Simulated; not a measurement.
# Pr2Ag4, r2SCAN: a self-consistent calculation at fixed positions

Program: an electronic-structure code (development build), plane waves with its own PAW datasets. The cell is strained, with displaced atoms. It was generated, and needn't be a real material.

## Input

Lengths are in Å, energies in eV and positions fractional. Keys for the starting density, mixing and convergence are left out.

```yaml
crystal:
  lattice:
    - [7.0599, 4.003476, -0.011638]
    - [-2.376367, 4.04343, 0.11323]
    - [-0.08975, 0.136133, 6.712317]
  atoms:
    - { symbol: Pr, position: [0.009774, 0.050806, 0.009134], spin: 2.0 }
    - { symbol: Pr, position: [0.502862, 0.505621, 0.998631], spin: 2.0 }
    - { symbol: Ag, position: [0.179424, 0.47242, 0.482412], spin: 0.0 }
    - { symbol: Ag, position: [0.6658, 0.058123, 0.510265], spin: 0.0 }
    - { symbol: Ag, position: [0.302408, 0.97901, 0.47602], spin: 0.0 }
    - { symbol: Ag, position: [0.809784, 0.519464, 0.51632], spin: 0.0 }
kpoints:
  mp_grid: { grid: [3, 4, 3], shift: [0.5, 0.0, 0.5] }
magnetization:
  spin_polarized: true
scf:
  occupations: { method: fermi_dirac, width: 0.0575 }
hamiltonian:
  pseudopotentials: { kind: paw }
  xc: r2scan
basis:
  ecutwfc: 500
```

## Result

- Free energy: -44309.3723 eV per cell, -7384.8954 eV per atom (its zero depends on the PAW datasets)
- Energy extrapolated to zero smearing: -44309.3206 eV per cell
- Valence electrons: 102
- k-points at the start of the run: 19
- Spin: collinear
- Total spin moment of the cell: about 6.4 μB

Electrons near each atom are the smooth valence density's integral over a sphere (radii in Å: Pr 1.40, Ag 1.40). The spheres may overlap, only waves up to 11 Å⁻¹ are summed, and the values aren't ionic charges. The spin moments are the program's own, from other spheres that don't overlap.

| Atom | Electrons | Spin moment, μB |
|---|---|---|
| Pr 1 | 10.34 | 2.92 |
| Pr 2 | 10.34 | 2.95 |
| Ag 3 | 18.03 | 0.00 |
| Ag 4 | 18.01 | 0.00 |
| Ag 5 | 18.03 | 0.00 |
| Ag 6 | 18.01 | 0.00 |

Long-wave Fourier components of the smooth valence density, as its integral over the cell times exp(-iG·r), in electrons:

| h k l | d, Å | Re | Im |
|---|---|---|---|
| 1 0 0 | 8.115 | -0.60 | -1.49 |
| 0 0 1 | 6.706 | -48.3 | -2.16 |
| 1 0 -1 | 5.175 | 7.01 | 0.85 |
| 1 0 1 | 5.164 | -6.02 | -0.17 |
| 0 1 0 | 4.685 | -1.27 | -6.83 |
| 1 -1 0 | 4.085 | -10.9 | -2.02 |
| 2 0 0 | 4.058 | -24.4 | -6.55 |
| 1 1 0 | 4.031 | -6.35 | -4.14 |
| 0 1 1 | 3.931 | 0.45 | 0.31 |
| 0 1 -1 | 3.757 | 0.38 | 3.64 |
| 1 -1 -1 | 3.558 | 37.5 | 5.67 |
| 1 1 1 | 3.518 | 32.3 | -2.06 |
| 2 0 -1 | 3.475 | 50.1 | 3.07 |
| 2 0 1 | 3.468 | 49.7 | 4.70 |

This state isn't known to be the ground state. An open f shell has many self-consistent states, and a run often ends in a higher one.
